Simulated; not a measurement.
# GdB2Ru3, PBE: a self-consistent calculation at fixed positions

Program: an electronic-structure code (development build), plane waves with its own PAW datasets. The cell is a slab in vacuum. It was generated, and needn't be a real material.

## Input

Lengths are in Å, energies in eV and positions fractional. Keys for the starting density, mixing and convergence are left out.

```yaml
crystal:
  lattice:
    - [3.114576, 0.0, 0.0]
    - [-0.012995, 5.459151, 0.0]
    - [0.0, 0.0, 14.276299]
  atoms:
    - { symbol: Gd, position: [0.995688, 0.920299, 0.058051] }
    - { symbol: B, position: [0.978284, 0.909464, 0.28621] }
    - { symbol: B, position: [0.981543, 0.435312, 0.172497] }
    - { symbol: Ru, position: [0.504355, 0.407319, 0.05878] }
    - { symbol: Ru, position: [0.490338, 0.176852, 0.233679] }
    - { symbol: Ru, position: [0.478776, 0.684351, 0.237737] }
kpoints:
  mp_grid: { grid: [6, 4, 1], shift: [0.5, 0.5, 0.0] }
magnetization:
  spin_polarized: false
scf:
  occupations: { method: fermi_dirac }
  lower_state_search: "off"
hamiltonian:
  pseudopotentials: { kind: paw }
  xc: pbe
basis:
  ecutwfc: 420
```

## Result

- Free energy: -27270.3022 eV per cell, -4545.0504 eV per atom (its zero depends on the PAW datasets)
- Energy extrapolated to zero smearing: -27269.8249 eV per cell
- Valence electrons: 72
- k-points at the start of the run: 12
- Spin: not polarised

Electrons near each atom are the smooth valence density's integral over a sphere (radii in Å: Gd 1.40, B 1.15, Ru 1.40). The spheres may overlap, only waves up to 11 Å⁻¹ are summed, and the values aren't ionic charges.

| Atom | Electrons |
|---|---|
| Gd 1 | 15.88 |
| B 2 | 2.79 |
| B 3 | 2.89 |
| Ru 4 | 15.01 |
| Ru 5 | 15.15 |
| Ru 6 | 15.31 |

Long-wave Fourier components of the smooth valence density, as its integral over the cell times exp(-iG·r), in electrons:

| h k l | d, Å | Re | Im |
|---|---|---|---|
| 0 0 1 | 14.276 | 34.3 | -48.4 |
| 0 0 2 | 7.138 | -9.68 | -26.7 |
| 0 1 0 | 5.459 | 1.97 | 0.19 |
| 0 1 1 | 5.099 | 0.82 | -2.49 |
| 0 1 -1 | 5.099 | -0.31 | -0.23 |
| 0 0 3 | 4.759 | 4.41 | 2.48 |
| 0 1 2 | 4.336 | -1.79 | -0.24 |
| 0 1 -2 | 4.336 | 2.01 | -2.09 |
| 0 1 3 | 3.587 | 1.22 | 2.03 |
| 0 1 -3 | 3.587 | 3.97 | 1.60 |
| 0 0 4 | 3.569 | 23.3 | -15.1 |
| 1 0 0 | 3.115 | -16.0 | -0.99 |
| 1 0 1 | 3.043 | -1.90 | 16.9 |
| 1 0 -1 | 3.043 | 0.79 | -16.1 |

This state isn't known to be the ground state.
